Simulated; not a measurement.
# Zn3S4, a composed functional: a self-consistent calculation at fixed positions

Program: an electronic-structure code (development build), plane waves with its own PAW datasets. The cell is a known structure type with other elements put in, then strained and with its atoms displaced. It was generated, and needn't be a real material.

## Input

Lengths are in Å, energies in eV and positions fractional. Keys for the starting density, mixing and convergence are left out.

```yaml
crystal:
  lattice:
    - [-0.094519, 5.201268, -0.135142]
    - [5.083782, -0.094519, -0.041088]
    - [2.535324, 2.687215, -5.411235]
  atoms:
    - { symbol: Zn, position: [0.979066, 0.990941, 0.010128] }
    - { symbol: Zn, position: [0.738828, 0.245116, 0.49911] }
    - { symbol: S, position: [0.384533, 0.414915, 0.739661] }
    - { symbol: S, position: [0.616231, 0.138, 0.251258] }
    - { symbol: S, position: [0.847475, 0.868405, 0.754] }
    - { symbol: S, position: [0.14075, 0.617164, 0.255505] }
    - { symbol: Zn, position: [0.495776, 0.508864, 0.990538] }
kpoints:
  mp_grid: { grid: [2, 2, 2], shift: [0, 0, 0] }
magnetization:
  spin_polarized: false
scf:
  occupations: { method: fermi_dirac }
hamiltonian:
  pseudopotentials: { kind: paw }
  xc: { preset: r2scan0, exx: 0.119 }
total_charge: 1
basis:
  ecutwfc: 500
```

## Result

The hybrid ran on the mesh above. Its free energy and density were then corrected to a 4×4×4 mesh, by adding the change that an r2SCAN run showed between the two meshes.

- Free energy: -13604.6245 eV per cell, -1943.5178 eV per atom (its zero depends on the PAW datasets)
- Valence electrons: 59
- k-points at the start of the run: 8
- Spin: not polarised

Electrons near each atom are the smooth valence density's integral over a sphere (radii in Å: Zn 1.40, S 1.32). The spheres may overlap, only waves up to 11 Å⁻¹ are summed, and the values aren't ionic charges.

| Atom | Electrons |
|---|---|
| Zn 1 | 11.33 |
| Zn 2 | 11.61 |
| S 3 | 5.23 |
| S 4 | 5.23 |
| S 5 | 5.35 |
| S 6 | 5.23 |
| Zn 7 | 11.98 |

Long-wave Fourier components of the smooth valence density, as its integral over the cell times exp(-iG·r), in electrons:

| h k l | d, Å | Re | Im |
|---|---|---|---|
| 0 0 1 | 5.317 | 9.99 | -0.08 |
| 1 0 1 | 4.765 | -0.16 | -10.2 |
| 0 1 1 | 4.615 | -1.31 | 9.66 |
| 1 0 0 | 4.575 | -1.96 | 11.2 |
| 0 1 0 | 4.554 | -0.87 | -8.28 |
| 1 -1 0 | 3.702 | 9.21 | 2.26 |
| 1 1 1 | 3.566 | 9.22 | 0.22 |
| 1 -1 1 | 3.073 | 24.6 | 12.2 |
| 1 1 2 | 3.029 | 24.8 | -8.14 |
| 1 -1 -1 | 3.004 | 25.9 | -8.56 |
| 1 0 2 | 3.001 | -0.12 | 7.38 |
| 0 1 2 | 2.931 | 0.69 | -9.45 |
| 1 1 0 | 2.899 | 24.9 | 11.6 |
| 0 1 -1 | 2.884 | 0.82 | 10.5 |

This state isn't known to be the ground state.
